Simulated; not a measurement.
# Pd3In3La3, r2SCAN: a self-consistent calculation at fixed positions

Program: an electronic-structure code (development build), plane waves with its own PAW datasets. The cell is a known structure type with other elements put in, then strained and with its atoms displaced. It was generated, and needn't be a real material.

## Input

Lengths are in Å, energies in eV and positions fractional. Keys for the starting density, mixing and convergence are left out.

```yaml
crystal:
  lattice:
    - [7.394331, -0.010247, 0.012279]
    - [-3.70604, 6.389867, -0.006284]
    - [0.006857, -9.3e-05, 4.153992]
  atoms:
    - { symbol: Pd, position: [0.000438, 0.005546, 0.505838] }
    - { symbol: In, position: [0.248955, 0.004572, 0.010994] }
    - { symbol: In, position: [0.749067, 0.750814, 0.001369] }
    - { symbol: In, position: [0.998417, 0.240621, 0.001701] }
    - { symbol: Pd, position: [0.336666, 0.672688, 0.011731] }
    - { symbol: Pd, position: [0.665185, 0.328674, 0.009431] }
    - { symbol: La, position: [0.589234, 0.000465, 0.50604] }
    - { symbol: La, position: [0.407513, 0.407155, 0.510394] }
    - { symbol: La, position: [0.996964, 0.585006, 0.499394] }
kpoints:
  mp_grid: { grid: [3, 3, 4], shift: [0.0, 0.5, 0.0] }
magnetization:
  spin_polarized: false
scf:
  occupations: { method: gaussian, width: 0.2909 }
  lower_state_search: "off"
hamiltonian:
  pseudopotentials: { kind: paw }
  xc: r2scan
basis:
  ecutwfc: 500
```

## Result

- Free energy: -56594.1841 eV per cell, -6288.2427 eV per atom (its zero depends on the PAW datasets)
- Energy extrapolated to zero smearing: -56594.0564 eV per cell
- Valence electrons: 126
- k-points at the start of the run: 19
- Spin: not polarised

Electrons near each atom are the smooth valence density's integral over a sphere (radii in Å: Pd 1.40, In 1.40, La 1.40). The spheres may overlap, only waves up to 11 Å⁻¹ are summed, and the values aren't ionic charges.

| Atom | Electrons |
|---|---|
| Pd 1 | 17.53 |
| In 2 | 11.69 |
| In 3 | 11.68 |
| In 4 | 11.70 |
| Pd 5 | 17.46 |
| Pd 6 | 17.48 |
| La 7 | 8.31 |
| La 8 | 8.30 |
| La 9 | 8.28 |

Long-wave Fourier components of the smooth valence density, as the integral over the cell of the density times exp(-iG·r), in electrons:

| h k l | d, Å | Re | Im |
|---|---|---|---|
| 1 -1 0 | 6.407 | 5.82 | 0.69 |
| 1 0 0 | 6.391 | 5.11 | 0.18 |
| 0 1 0 | 6.385 | 7.09 | -1.19 |
| 0 0 1 | 4.154 | 24.4 | -1.61 |
| 2 -1 0 | 3.697 | 24.8 | 6.88 |
| 1 -2 0 | 3.693 | 25.4 | -5.23 |
| 1 1 0 | 3.684 | 24.5 | -8.07 |
| 1 -1 1 | 3.490 | -14.2 | 1.15 |
| 1 0 1 | 3.487 | -15.0 | 1.03 |
| 0 1 -1 | 3.482 | -13.1 | -0.15 |
| 0 1 1 | 3.482 | -12.4 | 1.12 |
| 1 -1 -1 | 3.481 | -13.2 | -1.77 |
| 1 0 -1 | 3.478 | -13.8 | -0.61 |
| 2 -2 0 | 3.203 | 1.16 | 1.17 |

This state isn't known to be the ground state.
